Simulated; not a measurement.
# Bi7AgRh4, PBE: a self-consistent calculation at fixed positions

Program: an electronic-structure code (development build), plane waves with its own PAW datasets. The cell is a crystal's, with a point defect. It was generated, and needn't be a real material.

## Input

Lengths are in Å, energies in eV and positions fractional. Keys for the starting density, mixing and convergence are left out.

```yaml
crystal:
  lattice:
    - [6.920155, 0.0624, 0.152837]
    - [0.061262, 6.764928, -0.085142]
    - [-3.103344, -0.10642, 6.092661]
  atoms:
    - { symbol: Bi, position: [0.349174, 0.350207, 0.163194] }
    - { symbol: Bi, position: [0.653155, 0.849233, 0.342906] }
    - { symbol: Bi, position: [0.643349, 0.642271, 0.833808] }
    - { symbol: Ag, position: [0.357069, 0.132741, 0.676487] }
    - { symbol: Bi, position: [0.167338, 0.633143, 0.3708] }
    - { symbol: Bi, position: [0.837228, 0.139732, 0.131541] }
    - { symbol: Bi, position: [0.841376, 0.363994, 0.646356] }
    - { symbol: Bi, position: [0.179441, 0.855643, 0.881781] }
    - { symbol: Rh, position: [0.258492, 0.999548, 0.269751] }
    - { symbol: Rh, position: [0.721372, 0.507531, 0.210812] }
    - { symbol: Rh, position: [0.7226, 0.001218, 0.719345] }
    - { symbol: Rh, position: [0.270047, 0.503098, 0.764553] }
kpoints:
  mp_grid: { grid: [3, 3, 3], shift: [0.0, 0.0, 0.0] }
magnetization:
  spin_polarized: false
scf:
  occupations: { method: tetrahedron }
  lower_state_search: "off"
hamiltonian:
  pseudopotentials: { kind: paw }
  xc: pbe
basis:
  ecutwfc: 420
```

## Result

- Free energy: -119977.4774 eV per cell, -9998.1231 eV per atom (its zero depends on the PAW datasets)
- Valence electrons: 192
- k-points at the start of the run: 14
- Spin: not polarised

Electrons near each atom are the smooth valence density's integral over a sphere (radii in Å: Bi 1.40, Ag 1.40, Rh 1.40). The spheres may overlap, only waves up to 11 Å⁻¹ are summed, and the values aren't ionic charges.

| Atom | Electrons |
|---|---|
| Bi 1 | 12.93 |
| Bi 2 | 12.98 |
| Bi 3 | 13.01 |
| Ag 4 | 18.09 |
| Bi 5 | 12.91 |
| Bi 6 | 12.88 |
| Bi 7 | 12.86 |
| Bi 8 | 12.84 |
| Rh 9 | 16.35 |
| Rh 10 | 16.42 |
| Rh 11 | 16.36 |
| Rh 12 | 16.39 |

Long-wave Fourier components of the smooth valence density, as its integral over the cell times exp(-iG·r), in electrons:

| h k l | d, Å | Re | Im |
|---|---|---|---|
| 0 1 0 | 6.762 | 2.63 | -1.74 |
| 1 0 0 | 6.236 | -16.0 | -4.67 |
| 0 0 1 | 6.158 | 0.07 | 5.27 |
| 1 0 -1 | 5.823 | -1.64 | 6.56 |
| 0 1 -1 | 4.613 | -8.67 | -1.95 |
| 1 1 0 | 4.595 | -3.61 | -2.23 |
| 1 -1 0 | 4.573 | -0.60 | -3.65 |
| 0 1 1 | 4.496 | -1.01 | 2.40 |
| 1 1 -1 | 4.477 | 38.0 | 2.12 |
| 1 -1 -1 | 4.351 | 30.8 | 2.84 |
| 1 0 1 | 3.659 | 3.54 | -3.35 |
| 2 0 -1 | 3.449 | 6.39 | -0.93 |
| 1 0 -2 | 3.410 | -1.12 | 0.37 |
| 0 2 0 | 3.381 | 32.5 | -7.33 |

This state isn't known to be the ground state.
